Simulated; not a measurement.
# CoPt2Cr, r2SCAN with spin-orbit coupling: a self-consistent calculation at fixed positions

Program: an electronic-structure code (development build), plane waves with its own PAW datasets. The cell matches entry 1525473 of the Crystallography Open Database, at 1.037 times its volume per atom.

## Input

Lengths are in Å, energies in eV and positions fractional. Keys for the starting density, mixing and convergence are left out.

```yaml
crystal:
  lattice:
    - [3.865699, 0.0, 0.0]
    - [0.0, 3.865699, 0.0]
    - [0.0, 0.0, 3.791807]
  atoms:
    - { symbol: Co, position: [0.5, 0.5, 0.0], spin: 3, spin_axis: [0.0, 0.0, 1.0] }
    - { symbol: Pt, position: [0.0, 0.5, 0.5] }
    - { symbol: Pt, position: [0.5, 0.0, 0.5] }
    - { symbol: Cr, position: [0.0, 0.0, 0.0], spin: -3, spin_axis: [0.0, 0.0, 1.0] }
kpoints:
  mp_grid: { grid: [5, 5, 5], shift: [0.5, 0.5, 0.0] }
magnetization:
  noncollinear: true
  spin_orbit: true
scf:
  occupations: { method: fermi_dirac }
hamiltonian:
  pseudopotentials: { kind: paw_fr }
  xc: r2scan
basis:
  ecutwfc: 500
```

## Result

- Free energy: -33536.8214 eV per cell, -8384.2054 eV per atom (its zero depends on the PAW datasets)
- Energy extrapolated to zero smearing: -33536.7824 eV per cell
- Valence electrons: 67
- k-points at the start of the run: 18
- Spin: spinor wavefunctions
- Total spin moment of the cell: about (0.0, 0.0, -1.2) μB

Electrons near each atom are the smooth valence density's integral over a sphere (radii in Å: Co 1.39, Pt 1.40, Cr 1.40). The spheres may overlap, only waves up to 11 Å⁻¹ are summed, and the values aren't ionic charges. The spin moments are the program's own, under a smooth weight round each atom that overlaps its neighbours', so an atom can show some of a neighbour's spin and they needn't add up to the total.

| Atom | Electrons | Spin moment (x, y, z), μB |
|---|---|---|
| Co 1 | 16.58 | 0.00, 0.00, 1.89 |
| Pt 2 | 17.21 | 0.00, 0.00, 0.10 |
| Pt 3 | 17.21 | 0.00, 0.00, 0.10 |
| Cr 4 | 13.36 | 0.00, 0.00, -2.96 |

Long-wave Fourier components of the smooth valence density, as its integral over the cell times exp(-iG·r), in electrons:

| h k l | d, Å | Re | Im |
|---|---|---|---|
| 0 1 0 | 3.866 | -3.20 | 0.00 |
| 1 0 0 | 3.866 | -3.20 | 0.00 |
| 0 0 1 | 3.792 | -1.41 | 0.00 |
| 1 1 0 | 2.733 | 0.93 | 0.00 |
| 1 -1 0 | 2.733 | 0.93 | 0.00 |
| 0 1 1 | 2.707 | -3.15 | 0.00 |
| 0 1 -1 | 2.707 | -3.15 | 0.00 |
| 1 0 1 | 2.707 | -3.15 | 0.00 |
| 1 0 -1 | 2.707 | -3.15 | 0.00 |
| 1 1 1 | 2.217 | 32.7 | 0.00 |
| 1 1 -1 | 2.217 | 32.7 | 0.00 |
| 1 -1 1 | 2.217 | 32.7 | 0.00 |
| 1 -1 -1 | 2.217 | 32.7 | 0.00 |
| 0 2 0 | 1.933 | 27.6 | 0.00 |

This state isn't known to be the ground state.
